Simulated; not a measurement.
# Fe2O2Cl2, HSE06: a self-consistent calculation at fixed positions

Program: an electronic-structure code (development build), plane waves with its own PAW datasets. The cell matches entry 1010309 of the Crystallography Open Database, at 1.040 times its volume per atom.

## Input

Lengths are in Å, energies in eV and positions fractional. Keys for the starting density, mixing and convergence are left out.

```yaml
crystal:
  lattice:
    - [3.79961116, 0.0, 0.0]
    - [0.0, 8.05517565, 0.0]
    - [0.0, 0.0, 3.34365782]
  atoms:
    - { symbol: Fe, position: [0.0, 0.097, 0.5], spin: 4.0 }
    - { symbol: Fe, position: [0.5, 0.903, 0.0], spin: 4.0 }
    - { symbol: O, position: [0.0, 0.917, 0.0] }
    - { symbol: O, position: [0.5, 0.083, 0.5] }
    - { symbol: Cl, position: [0.0, 0.305, 0.0] }
    - { symbol: Cl, position: [0.5, 0.695, 0.5] }
kpoints:
  mp_grid: { grid: [5, 3, 5], shift: [0, 0, 0] }
magnetization:
  spin_polarized: true
scf:
  occupations: { method: gaussian, width: 0.0579 }
hamiltonian:
  pseudopotentials: { kind: paw }
  xc: hse06
basis:
  ecutwfc: 420
```

## Result

- Free energy: -12255.5649 eV per cell, -2042.5941 eV per atom (its zero depends on the PAW datasets)
- Energy extrapolated to zero smearing: -12255.5649 eV per cell
- Valence electrons: 58
- k-points at the start of the run: 18
- Spin: collinear
- Total spin moment of the cell: about 10.0 μB

Electrons near each atom are the smooth valence density's integral over a sphere (radii in Å: Fe 1.40, O 0.95, Cl 1.28). The spheres may overlap, only waves up to 11 Å⁻¹ are summed, and the values aren't ionic charges. The spin moments are the program's own, from other spheres that don't overlap.

| Atom | Electrons | Spin moment, μB |
|---|---|---|
| Fe 1 | 15.65 | 3.90 |
| Fe 2 | 15.65 | 3.90 |
| O 3 | 5.76 | 0.42 |
| O 4 | 5.76 | 0.42 |
| Cl 5 | 6.26 | 0.23 |
| Cl 6 | 6.26 | 0.23 |

Long-wave Fourier components of the smooth valence density, as its integral over the cell times exp(-iG·r), in electrons:

| h k l | d, Å | Re | Im |
|---|---|---|---|
| 0 1 0 | 8.055 | 30.2 | 0.00 |
| 0 2 0 | 4.028 | 6.46 | 0.00 |
| 1 1 0 | 3.437 | 0.00 | -16.5 |
| 1 -1 0 | 3.437 | 0.00 | 16.5 |
| 0 1 1 | 3.088 | 0.00 | 10.5 |
| 0 1 -1 | 3.088 | 0.00 | 10.5 |
| 1 2 0 | 2.764 | 0.00 | -8.81 |
| 1 -2 0 | 2.764 | 0.00 | 8.81 |
| 0 3 0 | 2.685 | -0.28 | 0.00 |
| 0 2 1 | 2.573 | 0.00 | 29.4 |
| 0 2 -1 | 2.573 | 0.00 | 29.4 |
| 1 0 1 | 2.510 | -6.90 | 0.00 |
| 1 0 -1 | 2.510 | -6.90 | 0.00 |
| 1 1 1 | 2.397 | -10.8 | 0.00 |

This state isn't known to be the ground state. A hybrid can settle in a wrong state on a partly filled d or f shell, so these values are doubtful.
